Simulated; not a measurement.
# YB2Co3, a composed functional: a self-consistent calculation at fixed positions

Program: an electronic-structure code (development build), plane waves with its own PAW datasets. The cell is a known structure type with other elements put in, at an estimated volume. It was generated, and needn't be a real material.

## Input

Lengths are in Å, energies in eV and positions fractional. Keys for the starting density, mixing and convergence are left out.

```yaml
crystal:
  lattice:
    - [5.341982, 0.0, 0.0]
    - [-2.670991, 4.626297, 0.0]
    - [0.0, 0.0, 2.951199]
  atoms:
    - { symbol: "Y", position: [0.0, 0.0, 0.0] }
    - { symbol: B, position: [0.3333, 0.6667, 0.0] }
    - { symbol: B, position: [0.6666, 0.3333, 0.0] }
    - { symbol: Co, position: [0.5, 0.0, 0.5] }
    - { symbol: Co, position: [0.5, 0.5, 0.5] }
    - { symbol: Co, position: [0.0, 0.5, 0.5] }
kpoints:
  mp_grid: { grid: [4, 4, 6], shift: [0.0, 0.0, 0.0] }
magnetization:
  spin_polarized: false
scf:
  occupations: { method: fermi_dirac }
  lower_state_search: "off"
hamiltonian:
  pseudopotentials: { kind: paw }
  xc: { exchange: { slater: 0.87, b88: 0.13 }, correlation: lda }
basis:
  ecutwfc: 420
```

## Result

- Free energy: -19298.4071 eV per cell, -3216.4012 eV per atom (its zero depends on the PAW datasets)
- Energy extrapolated to zero smearing: -19298.3432 eV per cell
- Valence electrons: 68
- k-points at the start of the run: 28
- Spin: not polarised

Electrons near each atom are the smooth valence density's integral over a sphere (radii in Å: Y 1.40, B 1.15, Co 1.39). The spheres may overlap, only waves up to 11 Å⁻¹ are summed, and the values aren't ionic charges.

| Atom | Electrons |
|---|---|
| Y 1 | 9.03 |
| B 2 | 2.81 |
| B 3 | 2.81 |
| Co 4 | 17.04 |
| Co 5 | 17.04 |
| Co 6 | 17.04 |

Long-wave Fourier components of the smooth valence density, as its integral over the cell times exp(-iG·r), in electrons:

| h k l | d, Å | Re | Im |
|---|---|---|---|
| 0 1 0 | 4.626 | -9.28 | 0.00 |
| 1 0 0 | 4.626 | -9.28 | 0.00 |
| 1 -1 0 | 4.626 | -9.28 | 0.00 |
| 0 0 1 | 2.951 | -29.7 | 0.00 |
| 1 1 0 | 2.671 | -5.21 | 0.00 |
| 1 -2 0 | 2.671 | -5.21 | 0.00 |
| 2 -1 0 | 2.671 | -5.21 | 0.00 |
| 0 1 1 | 2.488 | 14.5 | 0.00 |
| 0 1 -1 | 2.488 | 14.5 | 0.00 |
| 1 0 1 | 2.488 | 14.5 | 0.00 |
| 1 0 -1 | 2.488 | 14.5 | 0.00 |
| 1 -1 1 | 2.488 | 14.5 | 0.00 |
| 1 -1 -1 | 2.488 | 14.5 | 0.00 |
| 0 2 0 | 2.313 | 35.0 | 0.00 |

This state isn't known to be the ground state.
